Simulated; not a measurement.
# Cs2GeF6, r2SCAN with spin-orbit coupling: a self-consistent calculation at fixed positions

Program: an electronic-structure code (development build), plane waves with its own PAW datasets. The cell is a known structure type with other elements put in, at an estimated volume. It was generated, and needn't be a real material.

## Input

Lengths are in Å, energies in eV and positions fractional. Keys for the starting density, mixing and convergence are left out.

```yaml
crystal:
  lattice:
    - [2.910864, 5.041761, 0.0]
    - [-2.910864, 5.041761, 0.0]
    - [0.0, 0.0, 4.81691]
  atoms:
    - { symbol: Cs, position: [0.3333, 0.3334, 0.7] }
    - { symbol: Cs, position: [0.6667, 0.6666, 0.3] }
    - { symbol: Ge, position: [0.0, 0.0, 0.0] }
    - { symbol: F, position: [0.148, 0.704, 0.22] }
    - { symbol: F, position: [0.148, 0.148, 0.22] }
    - { symbol: F, position: [0.704, 0.148, 0.22] }
    - { symbol: F, position: [0.852, 0.296, 0.78] }
    - { symbol: F, position: [0.296, 0.852, 0.78] }
    - { symbol: F, position: [0.852, 0.852, 0.78] }
kpoints:
  mp_grid: { grid: [4, 4, 4], shift: [0.0, 0.0, 0.5] }
magnetization:
  noncollinear: true
  spin_orbit: true
scf:
  occupations: { method: fermi_dirac, width: 0.0101 }
hamiltonian:
  pseudopotentials: { kind: paw_fr }
  xc: r2scan
basis:
  ecutwfc: 500
```

## Result

- Free energy: -20513.8788 eV per cell, -2279.3199 eV per atom (its zero depends on the PAW datasets)
- Energy extrapolated to zero smearing: -20513.8788 eV per cell
- Valence electrons: 74
- k-points at the start of the run: 20
- Spin: spinor wavefunctions, with every site's spin moment under 0.01 μB

Electrons near each atom are the smooth valence density's integral over a sphere (radii in Å: Cs 1.40, Ge 1.40, F 0.96). The spheres may overlap, only waves up to 11 Å⁻¹ are summed, and the values aren't ionic charges.

| Atom | Electrons |
|---|---|
| Cs 1 | 6.75 |
| Cs 2 | 6.75 |
| Ge 3 | 14.86 |
| F 4 | 6.77 |
| F 5 | 6.77 |
| F 6 | 6.77 |
| F 7 | 6.77 |
| F 8 | 6.77 |
| F 9 | 6.77 |

Long-wave Fourier components of the smooth valence density, as the integral over the cell of the density times exp(-iG·r), in electrons:

| h k l | d, Å | Re | Im |
|---|---|---|---|
| 0 1 0 | 5.042 | 17.6 | 0.00 |
| 1 0 0 | 5.042 | 17.6 | 0.00 |
| 1 1 0 | 5.042 | 17.6 | 0.00 |
| 0 0 1 | 4.817 | 15.2 | 0.00 |
| 0 1 1 | 3.483 | 12.2 | 0.00 |
| 0 1 -1 | 3.483 | 14.3 | 0.00 |
| 1 1 1 | 3.483 | 14.3 | 0.00 |
| 1 1 -1 | 3.483 | 12.2 | 0.00 |
| 1 0 1 | 3.483 | 12.2 | 0.00 |
| 1 0 -1 | 3.483 | 14.3 | 0.00 |
| 1 -1 0 | 2.911 | 5.34 | 0.00 |
| 1 2 0 | 2.911 | 5.34 | 0.00 |
| 2 1 0 | 2.911 | 5.34 | 0.00 |
| 0 2 0 | 2.521 | -7.28 | 0.00 |

This state isn't known to be the ground state.
